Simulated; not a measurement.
# K3GaF6, PBE0: a self-consistent calculation at fixed positions

Program: an electronic-structure code (development build), plane waves with its own PAW datasets. The cell is a known structure type with other elements put in, at an estimated volume. It was generated, and needn't be a real material.

## Input

Lengths are in Å, energies in eV and positions fractional. Keys for the starting density, mixing and convergence are left out.

```yaml
crystal:
  lattice:
    - [0.0, 4.613211, 4.613211]
    - [4.613211, 0.0, 4.613211]
    - [4.613211, 4.613211, 0.0]
  atoms:
    - { symbol: K, position: [0.75, 0.75, 0.75] }
    - { symbol: K, position: [0.25, 0.25, 0.25] }
    - { symbol: K, position: [0.0, 0.0, 0.0] }
    - { symbol: Ga, position: [0.5, 0.5, 0.5] }
    - { symbol: F, position: [0.2965, 0.7035, 0.7035] }
    - { symbol: F, position: [0.7035, 0.2965, 0.7035] }
    - { symbol: F, position: [0.7035, 0.2965, 0.2965] }
    - { symbol: F, position: [0.2965, 0.7035, 0.2965] }
    - { symbol: F, position: [0.7035, 0.7035, 0.2965] }
    - { symbol: F, position: [0.2965, 0.2965, 0.7035] }
kpoints:
  mp_grid: { grid: [2, 2, 2], shift: [0, 0, 0] }
magnetization:
  spin_polarized: false
scf:
  occupations: { method: fermi_dirac }
hamiltonian:
  pseudopotentials: { kind: paw }
  xc: pbe0
basis:
  ecutwfc: 420
```

## Result

The hybrid ran on the mesh above. Its free energy and density were then corrected to a 4×4×4 mesh, by adding the change that a PBE run showed between the two meshes.

- Free energy: -13260.8808 eV per cell, -1326.0881 eV per atom (its zero depends on the PAW datasets)
- Valence electrons: 82
- k-points at the start of the run: 3
- Spin: not polarised

Electrons near each atom are the smooth valence density's integral over a sphere (radii in Å: K 1.40, Ga 1.40, F 0.96). The spheres may overlap, only waves up to 11 Å⁻¹ are summed, and the values aren't ionic charges.

| Atom | Electrons |
|---|---|
| K 1 | 7.73 |
| K 2 | 7.73 |
| K 3 | 7.79 |
| Ga 4 | 13.52 |
| F 5 | 6.76 |
| F 6 | 6.76 |
| F 7 | 6.76 |
| F 8 | 6.76 |
| F 9 | 6.76 |
| F 10 | 6.76 |

Long-wave Fourier components of the smooth valence density, as its integral over the cell times exp(-iG·r), in electrons:

| h k l | d, Å | Re | Im |
|---|---|---|---|
| 0 0 1 | 5.327 | -15.4 | 0.00 |
| 0 1 0 | 5.327 | -15.4 | 0.00 |
| 1 0 0 | 5.327 | -15.4 | 0.00 |
| 1 1 1 | 5.327 | -15.4 | 0.00 |
| 0 1 1 | 4.613 | 19.1 | 0.00 |
| 1 0 1 | 4.613 | 19.1 | 0.00 |
| 1 1 0 | 4.613 | 19.1 | 0.00 |
| 0 1 -1 | 3.262 | 17.7 | 0.00 |
| 1 0 -1 | 3.262 | 17.7 | 0.00 |
| 1 1 2 | 3.262 | 17.7 | 0.00 |
| 1 -1 0 | 3.262 | 17.7 | 0.00 |
| 1 2 1 | 3.262 | 17.7 | 0.00 |
| 2 1 1 | 3.262 | 17.7 | 0.00 |
| 0 1 2 | 2.782 | -1.78 | 0.00 |

This state isn't known to be the ground state.
